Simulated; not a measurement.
# Cr2O2Cl2, a composed functional: a self-consistent calculation at fixed positions

Program: an electronic-structure code (development build), plane waves with its own PAW datasets. The cell is a known structure type with other elements put in, at an estimated volume. It was generated, and needn't be a real material.

## Input

Lengths are in Å, energies in eV and positions fractional. Keys for the starting density, mixing and convergence are left out.

```yaml
crystal:
  lattice:
    - [3.80324995, 0.0, 0.0]
    - [0.0, 8.06288956, 0.0]
    - [0.0, 0.0, 3.34686028]
  atoms:
    - { symbol: Cr, position: [0.0, 0.097, 0.5], spin: 3.0 }
    - { symbol: Cr, position: [0.5, 0.903, 0.0], spin: -3.0 }
    - { symbol: O, position: [0.0, 0.917, 0.0], spin: 0.0 }
    - { symbol: O, position: [0.5, 0.083, 0.5], spin: 0.0 }
    - { symbol: Cl, position: [0.0, 0.305, 0.0], spin: 0.0 }
    - { symbol: Cl, position: [0.5, 0.695, 0.5], spin: 0.0 }
kpoints:
  mp_grid: { grid: [3, 1, 3], shift: [0, 0, 0] }
magnetization:
  spin_polarized: true
scf:
  occupations: { method: fermi_dirac, width: 0.0291 }
hamiltonian:
  pseudopotentials: { kind: paw }
  xc: { exchange: pbe, correlation: pbe, exx: { coeff: 0.166 } }
basis:
  ecutwfc: 420
```

## Result

The hybrid ran on the mesh above. Its free energy and density were then corrected to a 5×3×5 mesh, by adding the change that a PBE run showed between the two meshes.

- Free energy: -10054.0055 eV per cell, -1675.6676 eV per atom (its zero depends on the PAW datasets)
- Valence electrons: 54
- k-points at the start of the run: 4
- Spin: collinear
- Total spin moment of the cell: about 0.0 μB

Electrons near each atom are the smooth valence density's integral over a sphere (radii in Å: Cr 1.40, O 0.95, Cl 1.28). The spheres may overlap, only waves up to 11 Å⁻¹ are summed, and the values aren't ionic charges. The spin moments are the program's own, from other spheres that don't overlap.

| Atom | Electrons | Spin moment, μB |
|---|---|---|
| Cr 1 | 13.69 | 2.37 |
| Cr 2 | 13.69 | -2.37 |
| O 3 | 5.76 | -0.09 |
| O 4 | 5.76 | 0.09 |
| Cl 5 | 6.25 | -0.04 |
| Cl 6 | 6.25 | 0.04 |

Long-wave Fourier components of the smooth valence density, as its integral over the cell times exp(-iG·r), in electrons:

| h k l | d, Å | Re | Im |
|---|---|---|---|
| 0 1 0 | 8.063 | 26.9 | 0.00 |
| 0 2 0 | 4.031 | 5.13 | 0.00 |
| 1 1 0 | 3.440 | 0.00 | -14.3 |
| 1 -1 0 | 3.440 | 0.00 | 14.3 |
| 0 1 1 | 3.091 | 0.00 | 8.40 |
| 0 1 -1 | 3.091 | 0.00 | 8.40 |
| 1 2 0 | 2.767 | 0.00 | -5.36 |
| 1 -2 0 | 2.767 | 0.00 | 5.36 |
| 0 3 0 | 2.688 | 0.66 | 0.00 |
| 0 2 1 | 2.575 | 0.00 | 26.0 |
| 0 2 -1 | 2.575 | 0.00 | 26.0 |
| 1 0 1 | 2.513 | -3.30 | 0.00 |
| 1 0 -1 | 2.513 | -3.30 | 0.00 |
| 1 1 1 | 2.399 | -7.89 | 0.00 |

This state isn't known to be the ground state.
